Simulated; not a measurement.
# Ni6La2, a composed functional: a self-consistent calculation at fixed positions

Program: an electronic-structure code (development build), plane waves with its own PAW datasets. The cell is a known structure type with other elements put in, at an estimated volume. It was generated, and needn't be a real material.

## Input

Lengths are in Å, energies in eV and positions fractional. Keys for the starting density, mixing and convergence are left out.

```yaml
crystal:
  lattice:
    - [5.469628, 0.0, 0.0]
    - [0.0, 4.30397, 0.0]
    - [0.0, 0.0, 4.722411]
  atoms:
    - { symbol: Ni, position: [0.0, 0.5, 0.667] }
    - { symbol: Ni, position: [0.5, 0.0, 0.333] }
    - { symbol: La, position: [0.0, 0.0, 0.333] }
    - { symbol: La, position: [0.5, 0.5, 0.667] }
    - { symbol: Ni, position: [0.25, 0.0, 0.833] }
    - { symbol: Ni, position: [0.75, 0.0, 0.833] }
    - { symbol: Ni, position: [0.75, 0.5, 0.167] }
    - { symbol: Ni, position: [0.25, 0.5, 0.167] }
kpoints:
  mp_grid: { grid: [4, 4, 4], shift: [0.5, 0.5, 0.0] }
magnetization:
  spin_polarized: false
scf:
  occupations: { method: fermi_dirac }
  lower_state_search: "off"
hamiltonian:
  pseudopotentials: { kind: paw }
  xc: { exchange: b88, correlation: lda }
basis:
  ecutwfc: 420
```

## Result

- Free energy: -47947.4071 eV per cell, -5993.4259 eV per atom (its zero depends on the PAW datasets)
- Energy extrapolated to zero smearing: -47947.3234 eV per cell
- Valence electrons: 130
- k-points at the start of the run: 12
- Spin: not polarised

Electrons near each atom are the smooth valence density's integral over a sphere (radii in Å: Ni 1.38, La 1.40). The spheres may overlap, only waves up to 11 Å⁻¹ are summed, and the values aren't ionic charges.

| Atom | Electrons |
|---|---|
| Ni 1 | 17.86 |
| Ni 2 | 17.86 |
| La 3 | 8.82 |
| La 4 | 8.82 |
| Ni 5 | 17.88 |
| Ni 6 | 17.88 |
| Ni 7 | 17.88 |
| Ni 8 | 17.88 |

Long-wave Fourier components of the smooth valence density, as its integral over the cell times exp(-iG·r), in electrons:

| h k l | d, Å | Re | Im |
|---|---|---|---|
| 0 0 1 | 4.722 | 8.79 | 0.00 |
| 1 0 1 | 3.575 | 0.00 | 16.3 |
| 1 0 -1 | 3.575 | 0.00 | -16.3 |
| 1 1 0 | 3.382 | -19.0 | 0.00 |
| 1 -1 0 | 3.382 | -19.0 | 0.00 |
| 0 1 1 | 3.181 | 0.00 | 16.6 |
| 0 1 -1 | 3.181 | 0.00 | -16.6 |
| 1 1 1 | 2.750 | 9.57 | 0.00 |
| 1 1 -1 | 2.750 | 9.57 | 0.00 |
| 1 -1 1 | 2.750 | 9.57 | 0.00 |
| 1 -1 -1 | 2.750 | 9.57 | 0.00 |
| 2 0 0 | 2.735 | -19.2 | 0.00 |
| 2 0 1 | 2.367 | -38.1 | 0.00 |
| 2 0 -1 | 2.367 | -38.1 | 0.00 |

This state isn't known to be the ground state.
